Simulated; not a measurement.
# Fe2B2Gd, LDA +U with spin-orbit coupling: a self-consistent calculation at fixed positions

Program: an electronic-structure code (development build), plane waves with its own PAW datasets. The cell is strained, with displaced atoms. It was generated, and needn't be a real material.

## Input

Lengths are in Å, energies in eV and positions fractional. Keys for the starting density, mixing and convergence are left out.

```yaml
crystal:
  lattice:
    - [0.022839, 3.614613, 0.038912]
    - [3.510421, 0.022839, -0.036579]
    - [1.8155, 1.76674, -4.848798]
  atoms:
    - { symbol: Fe, position: [0.733236, 0.226812, 0.506522], spin: 4, spin_axis: [0.33186, 0.32295, -0.88633] }
    - { symbol: Fe, position: [0.186855, 0.800138, 0.480971], spin: -4, spin_axis: [0.33186, 0.32295, -0.88633] }
    - { symbol: B, position: [0.371868, 0.433573, 0.232192] }
    - { symbol: B, position: [0.5865, 0.627055, 0.692412] }
    - { symbol: Gd, position: [0.980209, 0.962262, 0.022288], spin: 7, spin_axis: [0.33186, 0.32295, -0.88633] }
kpoints:
  mp_grid: { grid: [5, 6, 4], shift: [0.5, 0.5, 0.0] }
magnetization:
  noncollinear: true
  spin_orbit: true
scf:
  occupations: { method: gaussian, width: 0.1201 }
hamiltonian:
  pseudopotentials: { kind: paw_fr }
  xc: lda
  hubbard:
    sites:
      - { species: Fe, l: d, u_eff: 3.42 }
      - { species: Gd, l: f, u_eff: 3.31 }
    projectors: all-electron-ortho-atomic
basis:
  ecutwfc: 420
```

## Result

- Free energy: -18271.2222 eV per cell, -3654.2444 eV per atom (its zero depends on the PAW datasets)
- Energy extrapolated to zero smearing: -18271.2140 eV per cell
- Valence electrons: 56
- k-points at the start of the run: 120
- Spin: spinor wavefunctions
- Total spin moment of the cell: about (2.5, -3.1, -1.1) μB

Electrons near each atom are the smooth valence density's integral over a sphere (radii in Å: Fe 1.40, B 1.15, Gd 1.40). The spheres may overlap, only waves up to 11 Å⁻¹ are summed, and the values aren't ionic charges. The spin moments are the program's own, under a smooth weight round each atom that overlaps its neighbours', so an atom can show some of a neighbour's spin and they needn't add up to the total.

| Atom | Electrons | Spin moment (x, y, z), μB |
|---|---|---|
| Fe 1 | 16.46 | -1.02, 1.29, 0.45 |
| Fe 2 | 16.42 | -1.06, 1.32, 0.45 |
| B 3 | 2.80 | 0.09, -0.12, -0.04 |
| B 4 | 2.96 | 0.01, -0.01, 0.00 |
| Gd 5 | 15.90 | 4.03, -5.13, -1.76 |

Eigenvalues of the Hubbard occupation matrices (spin and orbital together):

- Fe 1 3d: 0.26 0.36 0.50 0.63 0.71 0.82 0.86 0.87 0.89 0.92
- Fe 2 3d: 0.27 0.39 0.44 0.63 0.71 0.82 0.86 0.88 0.89 0.92
- Gd 5 4f: 0.00 0.01 0.01 0.01 0.01 0.01 0.01 1.00 1.00 1.00 1.00 1.00 1.00 1.00

Long-wave Fourier components of the smooth valence density, as its integral over the cell times exp(-iG·r), in electrons:

| h k l | d, Å | Re | Im |
|---|---|---|---|
| 0 0 1 | 4.848 | -14.3 | -3.22 |
| 1 0 0 | 3.410 | 12.4 | 1.97 |
| 1 0 1 | 3.362 | 4.57 | -2.38 |
| 0 1 1 | 3.322 | 6.19 | 1.23 |
| 0 1 0 | 3.279 | 13.9 | 2.69 |
| 1 1 1 | 2.534 | -9.74 | -1.97 |
| 1 -1 0 | 2.501 | -7.38 | -6.59 |
| 1 0 -1 | 2.436 | 8.16 | 1.77 |
| 0 0 2 | 2.424 | 25.9 | -1.64 |
| 0 1 2 | 2.402 | 11.3 | 0.11 |
| 1 0 2 | 2.384 | 15.0 | 1.59 |
| 0 1 -1 | 2.353 | 2.63 | 3.23 |
| 1 -1 -1 | 2.250 | 24.4 | 5.40 |
| 1 1 0 | 2.246 | 25.9 | 5.73 |

This state isn't known to be the ground state.
